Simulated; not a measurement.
# Ba2CuBrO2, a composed functional: a self-consistent calculation at fixed positions

Program: an electronic-structure code (development build), plane waves with its own PAW datasets. The cell is strained, with displaced atoms. It was generated, and needn't be a real material.

## Input

Lengths are in Å, energies in eV and positions fractional. Keys for the starting density, mixing and convergence are left out.

```yaml
crystal:
  lattice:
    - [4.368752, -0.060791, 0.040389]
    - [-2.237023, 3.863498, -0.035853]
    - [-2.109413, 1.266684, 9.706563]
  atoms:
    - { symbol: Ba, position: [0.711326, 0.22211, 0.215421] }
    - { symbol: Ba, position: [0.293992, 0.781439, 0.748337] }
    - { symbol: Cu, position: [0.485786, 0.492289, 0.519449], spin: 1.0 }
    - { symbol: Br, position: [0.005584, 0.994961, 0.00085] }
    - { symbol: O, position: [0.469516, 0.597355, 0.320727] }
    - { symbol: O, position: [0.549872, 0.41825, 0.697173] }
kpoints:
  mp_grid: { grid: [3, 3, 1], shift: [0, 0, 0] }
magnetization:
  spin_polarized: true
scf:
  occupations: { method: fermi_dirac }
hamiltonian:
  pseudopotentials: { kind: paw }
  xc:
    exchange: pbe
    correlation: pbe
    exx: { coeff: 0.35, omega: 0.329 }
basis:
  ecutwfc: 420
```

## Result

The hybrid ran on the mesh above. Its free energy and density were then corrected to a 5×5×2 mesh, by adding the change that a PBE run showed between the two meshes.

- Free energy: -22463.3226 eV per cell, -3743.8871 eV per atom (its zero depends on the PAW datasets)
- Valence electrons: 58
- k-points at the start of the run: 5
- Spin: collinear, with every site's spin moment under 0.01 μB

Electrons near each atom are the smooth valence density's integral over a sphere (radii in Å: Ba 1.40, Cu 1.40, Br 1.40, O 0.95). The spheres may overlap, only waves up to 11 Å⁻¹ are summed, and the values aren't ionic charges.

| Atom | Electrons |
|---|---|
| Ba 1 | 7.35 |
| Ba 2 | 7.38 |
| Cu 3 | 19.14 |
| Br 4 | 6.16 |
| O 5 | 5.62 |
| O 6 | 5.76 |

Long-wave Fourier components of the smooth valence density, as its integral over the cell times exp(-iG·r), in electrons:

| h k l | d, Å | Re | Im |
|---|---|---|---|
| 0 0 1 | 9.730 | -14.5 | 2.64 |
| 0 0 2 | 4.865 | 1.51 | -5.98 |
| 0 1 0 | 3.803 | -18.9 | -0.20 |
| 1 -1 -1 | 3.797 | -21.7 | -3.24 |
| 1 -1 0 | 3.732 | 17.4 | 0.33 |
| 1 0 0 | 3.725 | -24.3 | -0.92 |
| 0 1 1 | 3.699 | 19.1 | -2.90 |
| 1 0 -1 | 3.622 | 16.3 | 4.37 |
| 0 1 -1 | 3.404 | 25.3 | 1.66 |
| 1 -1 -2 | 3.370 | 26.4 | 2.21 |
| 1 0 1 | 3.352 | 27.8 | -0.04 |
| 0 0 3 | 3.244 | -4.30 | 3.00 |
| 1 -1 1 | 3.239 | -9.04 | 0.55 |
| 0 1 2 | 3.192 | -12.1 | 1.98 |

This state isn't known to be the ground state.
